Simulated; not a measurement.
# Ag6Ge2Pt2, a composed functional: a self-consistent calculation at fixed positions

Program: an electronic-structure code (development build), plane waves with its own PAW datasets. The cell is a known structure type with other elements put in, then strained and with its atoms displaced. It was generated, and needn't be a real material.

## Input

Lengths are in Å, energies in eV and positions fractional. Keys for the starting density, mixing and convergence are left out.

```yaml
crystal:
  lattice:
    - [5.837117, -0.038993, -0.004531]
    - [-0.068695, 10.316686, 0.014413]
    - [-0.002778, 0.005017, 3.573276]
  atoms:
    - { symbol: Ag, position: [0.287876, 0.083916, 0.492488] }
    - { symbol: Ag, position: [0.701685, 0.922762, 0.508238] }
    - { symbol: Ag, position: [0.278918, 0.416868, 0.518764] }
    - { symbol: Ag, position: [0.712852, 0.57944, 0.48169] }
    - { symbol: Ge, position: [0.077337, 0.252639, 0.510028] }
    - { symbol: Ge, position: [0.906994, 0.744344, 0.508572] }
    - { symbol: Ag, position: [0.85526, 0.248695, 0.996497] }
    - { symbol: Ag, position: [0.133388, 0.752697, 0.998377] }
    - { symbol: Pt, position: [0.499563, 0.005893, 0.010152] }
    - { symbol: Pt, position: [0.49991, 0.495361, 0.010459] }
kpoints:
  mp_grid: { grid: [2, 1, 3], shift: [0, 0, 0] }
magnetization:
  spin_polarized: false
scf:
  occupations: { method: fermi_dirac, width: 0.0675 }
hamiltonian:
  pseudopotentials: { kind: paw }
  xc: { exchange: pbe, correlation: pbe, exx: { coeff: 0.105 } }
basis:
  ecutwfc: 420
```

## Result

The hybrid ran on the mesh above. Its free energy and density were then corrected to a 3×2×5 mesh, by adding the change that a PBE run showed between the two meshes.

- Free energy: -79168.8655 eV per cell, -7916.8866 eV per atom (its zero depends on the PAW datasets)
- Valence electrons: 178
- k-points at the start of the run: 4
- Spin: not polarised

Electrons near each atom are the smooth valence density's integral over a sphere (radii in Å: Ag 1.40, Ge 1.40, Pt 1.40). The spheres may overlap, only waves up to 11 Å⁻¹ are summed, and the values aren't ionic charges.

| Atom | Electrons |
|---|---|
| Ag 1 | 18.72 |
| Ag 2 | 18.66 |
| Ag 3 | 18.79 |
| Ag 4 | 18.84 |
| Ge 5 | 14.28 |
| Ge 6 | 14.18 |
| Ag 7 | 18.34 |
| Ag 8 | 18.31 |
| Pt 9 | 17.51 |
| Pt 10 | 17.46 |

Long-wave Fourier components of the smooth valence density, as its integral over the cell times exp(-iG·r), in electrons:

| h k l | d, Å | Re | Im |
|---|---|---|---|
| 0 1 0 | 10.316 | -0.17 | -2.19 |
| 1 0 0 | 5.837 | -4.30 | 1.30 |
| 0 2 0 | 5.158 | 7.63 | -0.74 |
| 1 -1 0 | 5.109 | 16.1 | -0.83 |
| 1 1 0 | 5.051 | -20.1 | 0.36 |
| 1 -2 0 | 3.891 | -73.0 | -0.29 |
| 1 2 0 | 3.840 | -69.2 | -0.27 |
| 0 0 1 | 3.573 | -23.8 | 0.18 |
| 0 3 0 | 3.439 | 0.96 | -2.47 |
| 0 1 1 | 3.379 | 1.76 | 0.03 |
| 0 1 -1 | 3.373 | -0.44 | -0.08 |
| 1 0 -1 | 3.050 | -11.9 | -2.61 |
| 1 0 1 | 3.045 | -8.75 | 2.77 |
| 1 -3 0 | 2.980 | 58.3 | 0.63 |

This state isn't known to be the ground state.
